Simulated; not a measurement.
# Sr2Ge2O6, r2SCAN: a self-consistent calculation at fixed positions

Program: an electronic-structure code (development build), plane waves with its own PAW datasets. The cell is a known structure type with other elements put in, at an estimated volume, with no exact symmetry. It was generated, and needn't be a real material.

## Input

Lengths are in Å, energies in eV and positions fractional. Keys for the starting density, mixing and convergence are left out.

```yaml
crystal:
  lattice:
    - [3.8282134, 0.05586572, -3.71619517]
    - [0.06870642, 3.87924814, 0.01284069]
    - [3.95248065, 0.08154711, 3.84046242]
  atoms:
    - { symbol: Sr, position: [0.999817, 0.017328, 0.98706] }
    - { symbol: Sr, position: [0.490216, 0.991276, 0.502745] }
    - { symbol: Ge, position: [0.983361, 0.51676, 0.529699] }
    - { symbol: Ge, position: [0.500927, 0.480842, 0.989873] }
    - { symbol: O, position: [0.248466, 0.511722, 0.764183] }
    - { symbol: O, position: [0.734328, 0.466046, 0.246403] }
    - { symbol: O, position: [0.992294, 0.030868, 0.521191] }
    - { symbol: O, position: [0.483659, 0.033582, 0.964235] }
    - { symbol: O, position: [0.248685, 0.509996, 0.246222] }
    - { symbol: O, position: [0.747696, 0.486428, 0.762056] }
kpoints:
  mp_grid: { grid: [4, 5, 3], shift: [0.5, 0.0, 0.5] }
magnetization:
  spin_polarized: false
scf:
  occupations: { method: fermi_dirac }
  lower_state_search: "off"
hamiltonian:
  pseudopotentials: { kind: paw }
  xc: r2scan
basis:
  ecutwfc: 500
```

## Result

- Free energy: -19135.0035 eV per cell, -1913.5004 eV per atom (its zero depends on the PAW datasets)
- Energy extrapolated to zero smearing: -19135.0033 eV per cell
- Valence electrons: 84
- k-points at the start of the run: 30
- Spin: not polarised

Electrons near each atom are the smooth valence density's integral over a sphere (radii in Å: Sr 1.40, Ge 1.40, O 0.95). The spheres may overlap, only waves up to 11 Å⁻¹ are summed, and the values aren't ionic charges.

| Atom | Electrons |
|---|---|
| Sr 1 | 8.12 |
| Sr 2 | 8.08 |
| Ge 3 | 13.99 |
| Ge 4 | 14.68 |
| O 5 | 5.83 |
| O 6 | 5.74 |
| O 7 | 5.78 |
| O 8 | 5.84 |
| O 9 | 5.74 |
| O 10 | 5.92 |

Long-wave Fourier components of the smooth valence density, as the integral over the cell of the density times exp(-iG·r), in electrons:

| h k l | d, Å | Re | Im |
|---|---|---|---|
| 0 0 1 | 5.507 | 1.30 | 5.62 |
| 1 0 0 | 5.332 | -0.58 | 0.47 |
| 1 0 1 | 3.887 | -19.3 | 0.17 |
| 0 1 0 | 3.877 | -19.5 | -3.42 |
| 1 0 -1 | 3.777 | -18.9 | -3.11 |
| 0 1 1 | 3.215 | -1.63 | -3.37 |
| 1 1 0 | 3.166 | 2.40 | 0.10 |
| 0 1 -1 | 3.128 | -0.84 | -2.77 |
| 1 -1 0 | 3.107 | -1.42 | -3.02 |
| 1 1 1 | 2.795 | 18.0 | 0.12 |
| 0 0 2 | 2.753 | 16.5 | 0.13 |
| 1 -1 -1 | 2.713 | 16.8 | -0.05 |
| 1 -1 1 | 2.698 | 17.9 | -2.10 |
| 1 1 -1 | 2.698 | 17.3 | 4.25 |

This state isn't known to be the ground state.
